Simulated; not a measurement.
# Ba2O6Ag2, r2SCAN: a self-consistent calculation at fixed positions

Program: an electronic-structure code (development build), plane waves with its own PAW datasets. The cell is a known structure type with other elements put in, at an estimated volume. It was generated, and needn't be a real material.

## Input

Lengths are in Å, energies in eV and positions fractional. Keys for the starting density, mixing and convergence are left out.

```yaml
crystal:
  lattice:
    - [5.933218, 0.0, 0.0]
    - [-2.966609, 5.138319, 0.0]
    - [0.0, 0.0, 5.007911]
  atoms:
    - { symbol: Ba, position: [0.3333, 0.6667, 0.75] }
    - { symbol: Ba, position: [0.6666, 0.3333, 0.25] }
    - { symbol: O, position: [0.158, 0.316, 0.25] }
    - { symbol: O, position: [0.842, 0.158, 0.75] }
    - { symbol: O, position: [0.684, 0.842, 0.25] }
    - { symbol: O, position: [0.842, 0.684, 0.75] }
    - { symbol: O, position: [0.158, 0.842, 0.25] }
    - { symbol: O, position: [0.316, 0.158, 0.75] }
    - { symbol: Ag, position: [0.0, 0.0, 0.0] }
    - { symbol: Ag, position: [0.0, 0.0, 0.5] }
kpoints:
  mp_grid: { grid: [4, 4, 4], shift: [0.0, 0.0, 0.5] }
magnetization:
  spin_polarized: false
scf:
  occupations: { method: fermi_dirac }
  lower_state_search: "off"
hamiltonian:
  pseudopotentials: { kind: paw }
  xc: r2scan
basis:
  ecutwfc: 500
```

## Result

- Free energy: -30543.1558 eV per cell, -3054.3156 eV per atom (its zero depends on the PAW datasets)
- Energy extrapolated to zero smearing: -30542.9988 eV per cell
- Valence electrons: 94
- k-points at the start of the run: 14
- Spin: not polarised

Electrons near each atom are the smooth valence density's integral over a sphere (radii in Å: Ba 1.40, O 0.95, Ag 1.40). The spheres may overlap, only waves up to 11 Å⁻¹ are summed, and the values aren't ionic charges.

| Atom | Electrons |
|---|---|
| Ba 1 | 7.30 |
| Ba 2 | 7.30 |
| O 3 | 5.59 |
| O 4 | 5.59 |
| O 5 | 5.59 |
| O 6 | 5.59 |
| O 7 | 5.59 |
| O 8 | 5.59 |
| Ag 9 | 18.82 |
| Ag 10 | 18.82 |

Long-wave Fourier components of the smooth valence density, as its integral over the cell times exp(-iG·r), in electrons:

| h k l | d, Å | Re | Im |
|---|---|---|---|
| 0 1 0 | 5.138 | 33.2 | 0.00 |
| 1 0 0 | 5.138 | 33.2 | 0.00 |
| 1 -1 0 | 5.138 | 33.2 | 0.00 |
| 0 1 1 | 3.586 | -0.30 | 0.00 |
| 0 1 -1 | 3.586 | 0.30 | 0.00 |
| 1 0 1 | 3.586 | 0.30 | 0.00 |
| 1 0 -1 | 3.586 | -0.30 | 0.00 |
| 1 -1 1 | 3.586 | -0.30 | 0.00 |
| 1 -1 -1 | 3.586 | 0.30 | 0.00 |
| 1 1 0 | 2.967 | 22.5 | 0.00 |
| 1 -2 0 | 2.967 | 22.5 | 0.00 |
| 2 -1 0 | 2.967 | 22.5 | 0.00 |
| 0 2 0 | 2.569 | 7.76 | 0.00 |
| 2 0 0 | 2.569 | 7.76 | 0.00 |

This state isn't known to be the ground state.
